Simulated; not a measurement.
# Pd2I4, PBE: a self-consistent calculation at fixed positions

Program: an electronic-structure code (development build), plane waves with its own PAW datasets. The cell is a known structure type with other elements put in, at an estimated volume. It was generated, and needn't be a real material.

## Input

Lengths are in Å, energies in eV and positions fractional. Keys for the starting density, mixing and convergence are left out.

```yaml
crystal:
  lattice:
    - [4.342527, 0.0, 0.0]
    - [0.0, 3.806835, 0.0]
    - [0.0, 0.0, 12.537479]
  atoms:
    - { symbol: Pd, position: [0.0, 0.5, 0.0] }
    - { symbol: Pd, position: [0.5, 0.0, 0.5] }
    - { symbol: I, position: [0.173, 0.0, 0.132] }
    - { symbol: I, position: [0.327, 0.5, 0.632] }
    - { symbol: I, position: [0.673, 0.5, 0.368] }
    - { symbol: I, position: [0.827, 0.0, 0.868] }
kpoints:
  mp_grid: { grid: [4, 5, 2], shift: [0.0, 0.0, 0.0] }
magnetization:
  spin_polarized: false
scf:
  occupations: { method: cold, width: 0.0669 }
  lower_state_search: "off"
hamiltonian:
  pseudopotentials: { kind: paw }
  xc: pbe
basis:
  ecutwfc: 420
```

## Result

- Free energy: -43998.5752 eV per cell, -7333.0959 eV per atom (its zero depends on the PAW datasets)
- Energy extrapolated to zero smearing: -43998.5752 eV per cell
- Valence electrons: 104
- k-points at the start of the run: 18
- Spin: not polarised

Electrons near each atom are the smooth valence density's integral over a sphere (radii in Å: Pd 1.40, I 1.40). The spheres may overlap, only waves up to 11 Å⁻¹ are summed, and the values aren't ionic charges.

| Atom | Electrons |
|---|---|
| Pd 1 | 17.28 |
| Pd 2 | 17.28 |
| I 3 | 15.08 |
| I 4 | 15.08 |
| I 5 | 15.08 |
| I 6 | 15.08 |

Long-wave Fourier components of the smooth valence density, as its integral over the cell times exp(-iG·r), in electrons:

| h k l | d, Å | Re | Im |
|---|---|---|---|
| 0 0 2 | 6.269 | 27.1 | 0.00 |
| 1 0 1 | 4.103 | 43.7 | 0.00 |
| 1 0 -1 | 4.103 | 43.7 | 0.00 |
| 0 1 1 | 3.643 | 5.10 | 0.00 |
| 0 1 -1 | 3.643 | 5.10 | 0.00 |
| 1 0 2 | 3.570 | -40.4 | 0.00 |
| 1 0 -2 | 3.570 | 40.4 | 0.00 |
| 0 0 4 | 3.134 | -17.2 | 0.00 |
| 1 0 3 | 3.011 | 8.28 | 0.00 |
| 1 0 -3 | 3.011 | 8.28 | 0.00 |
| 1 1 0 | 2.863 | -4.41 | 0.00 |
| 1 -1 0 | 2.863 | -4.41 | 0.00 |
| 0 1 3 | 2.814 | -52.5 | 0.00 |
| 0 1 -3 | 2.814 | -52.5 | 0.00 |

This state isn't known to be the ground state.
